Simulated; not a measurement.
# K2H8Al2, r2SCAN: a self-consistent calculation at fixed positions

Program: an electronic-structure code (development build), plane waves with its own PAW datasets. The cell is strained, with displaced atoms. It was generated, and needn't be a real material.

## Input

Lengths are in Å, energies in eV and positions fractional. Keys for the starting density, mixing and convergence are left out.

```yaml
crystal:
  lattice:
    - [0.005877, 5.508901, -0.015757]
    - [5.531552, 0.005877, -0.004236]
    - [2.773642, 2.775719, -6.420848]
  atoms:
    - { symbol: K, position: [0.37236, 0.119391, 0.748376] }
    - { symbol: K, position: [0.643235, 0.885631, 0.266907] }
    - { symbol: H, position: [0.922054, 0.804432, 0.923912] }
    - { symbol: H, position: [0.291028, 0.187202, 0.44352] }
    - { symbol: H, position: [0.656615, 0.260771, 0.929787] }
    - { symbol: H, position: [0.779085, 0.391648, 0.417949] }
    - { symbol: H, position: [0.099699, 0.230189, 0.077015] }
    - { symbol: H, position: [0.678126, 0.852795, 0.573742] }
    - { symbol: H, position: [0.309607, 0.716792, 0.079865] }
    - { symbol: H, position: [0.244267, 0.604077, 0.587386] }
    - { symbol: Al, position: [0.877824, 0.630088, 0.765089] }
    - { symbol: Al, position: [0.108378, 0.401377, 0.259732] }
kpoints:
  mp_grid: { grid: [4, 4, 3], shift: [0.0, 0.5, 0.5] }
magnetization:
  spin_polarized: false
scf:
  occupations: { method: cold, width: 0.0349 }
  lower_state_search: "off"
hamiltonian:
  pseudopotentials: { kind: paw }
  xc: r2scan
basis:
  ecutwfc: 500
```

## Result

- Free energy: -4292.8479 eV per cell, -357.7373 eV per atom (its zero depends on the PAW datasets)
- Energy extrapolated to zero smearing: -4292.8479 eV per cell
- Valence electrons: 32
- k-points at the start of the run: 24
- Spin: not polarised

Electrons near each atom are the smooth valence density's integral over a sphere (radii in Å: K 1.40, H 0.66, Al 1.40). The spheres may overlap, only waves up to 11 Å⁻¹ are summed, and the values aren't ionic charges.

| Atom | Electrons |
|---|---|
| K 1 | 7.85 |
| K 2 | 7.84 |
| H 3 | 0.62 |
| H 4 | 0.60 |
| H 5 | 0.59 |
| H 6 | 0.65 |
| H 7 | 0.61 |
| H 8 | 0.59 |
| H 9 | 0.64 |
| H 10 | 0.60 |
| Al 11 | 1.63 |
| Al 12 | 1.85 |

Long-wave Fourier components of the smooth valence density, as the integral over the cell of the density times exp(-iG·r), in electrons:

| h k l | d, Å | Re | Im |
|---|---|---|---|
| 0 0 1 | 6.411 | -0.83 | 0.10 |
| 0 1 1 | 5.082 | 5.98 | 0.13 |
| 0 1 0 | 5.076 | 7.69 | -0.21 |
| 1 0 1 | 5.072 | 9.06 | -1.30 |
| 1 0 0 | 5.051 | -6.60 | 0.21 |
| 1 1 1 | 3.908 | 1.96 | 0.20 |
| 1 -1 0 | 3.899 | -0.36 | 0.38 |
| 1 0 2 | 3.386 | 3.15 | -0.75 |
| 0 1 2 | 3.385 | -6.19 | 0.54 |
| 0 1 -1 | 3.380 | -5.52 | -0.44 |
| 1 0 -1 | 3.368 | -5.32 | 0.23 |
| 1 1 2 | 3.344 | 11.4 | -1.66 |
| 1 -1 1 | 3.336 | 11.9 | -1.03 |
| 1 1 0 | 3.329 | -11.9 | 1.11 |

This state isn't known to be the ground state.
